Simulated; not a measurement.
# Si2As2Na4, revPBE: a self-consistent calculation at fixed positions

Program: an electronic-structure code (development build), plane waves with its own PAW datasets. The cell is a known structure type with other elements put in, at an estimated volume. It was generated, and needn't be a real material.

## Input

Lengths are in Å, energies in eV and positions fractional. Keys for the starting density, mixing and convergence are left out.

```yaml
crystal:
  lattice:
    - [4.403289, 3.544978, 0.0]
    - [4.403289, -3.544978, 0.0]
    - [0.0, 0.0, -5.383491]
  atoms:
    - { symbol: Si, position: [0.5, 0.5, 0.0] }
    - { symbol: Si, position: [0.5, 0.5, 0.5] }
    - { symbol: As, position: [0.2405, 0.7595, 0.75] }
    - { symbol: As, position: [0.7595, 0.2405, 0.25] }
    - { symbol: Na, position: [0.6861, 0.9685, 0.75] }
    - { symbol: Na, position: [0.3139, 0.0315, 0.25] }
    - { symbol: Na, position: [0.9685, 0.6861, 0.25] }
    - { symbol: Na, position: [0.0315, 0.3139, 0.75] }
kpoints:
  mp_grid: { grid: [3, 3, 4], shift: [0.0, 0.0, 0.5] }
magnetization:
  spin_polarized: false
scf:
  occupations: { method: fermi_dirac, width: 0.0201 }
  lower_state_search: "off"
hamiltonian:
  pseudopotentials: { kind: paw }
  xc: revpbe
basis:
  ecutwfc: 420
```

## Result

- Free energy: -16949.0066 eV per cell, -2118.6258 eV per atom (its zero depends on the PAW datasets)
- Energy extrapolated to zero smearing: -16949.0029 eV per cell
- Valence electrons: 74
- k-points at the start of the run: 8
- Spin: not polarised

Electrons near each atom are the smooth valence density's integral over a sphere (radii in Å: Si 1.40, As 1.40, Na 1.40). The spheres may overlap, only waves up to 11 Å⁻¹ are summed, and the values aren't ionic charges.

| Atom | Electrons |
|---|---|
| Si 1 | 3.48 |
| Si 2 | 3.48 |
| As 3 | 14.28 |
| As 4 | 14.28 |
| Na 5 | 8.30 |
| Na 6 | 8.30 |
| Na 7 | 8.30 |
| Na 8 | 8.30 |

Long-wave Fourier components of the smooth valence density, as its integral over the cell times exp(-iG·r), in electrons:

| h k l | d, Å | Re | Im |
|---|---|---|---|
| 0 1 0 | 5.523 | 5.39 | 0.00 |
| 1 0 0 | 5.523 | 5.39 | 0.00 |
| 1 1 0 | 4.403 | 11.9 | 0.00 |
| 0 1 1 | 3.855 | -12.6 | 0.00 |
| 0 1 -1 | 3.855 | 12.6 | 0.00 |
| 1 0 1 | 3.855 | 12.6 | 0.00 |
| 1 0 -1 | 3.855 | -12.6 | 0.00 |
| 1 -1 0 | 3.545 | -24.6 | 0.00 |
| 1 -1 1 | 2.961 | -23.3 | 0.00 |
| 1 -1 -1 | 2.961 | 23.3 | 0.00 |
| 0 2 0 | 2.761 | -14.3 | 0.00 |
| 2 0 0 | 2.761 | -14.3 | 0.00 |
| 1 2 0 | 2.712 | -16.3 | 0.00 |
| 2 1 0 | 2.712 | -16.3 | 0.00 |

This state isn't known to be the ground state.
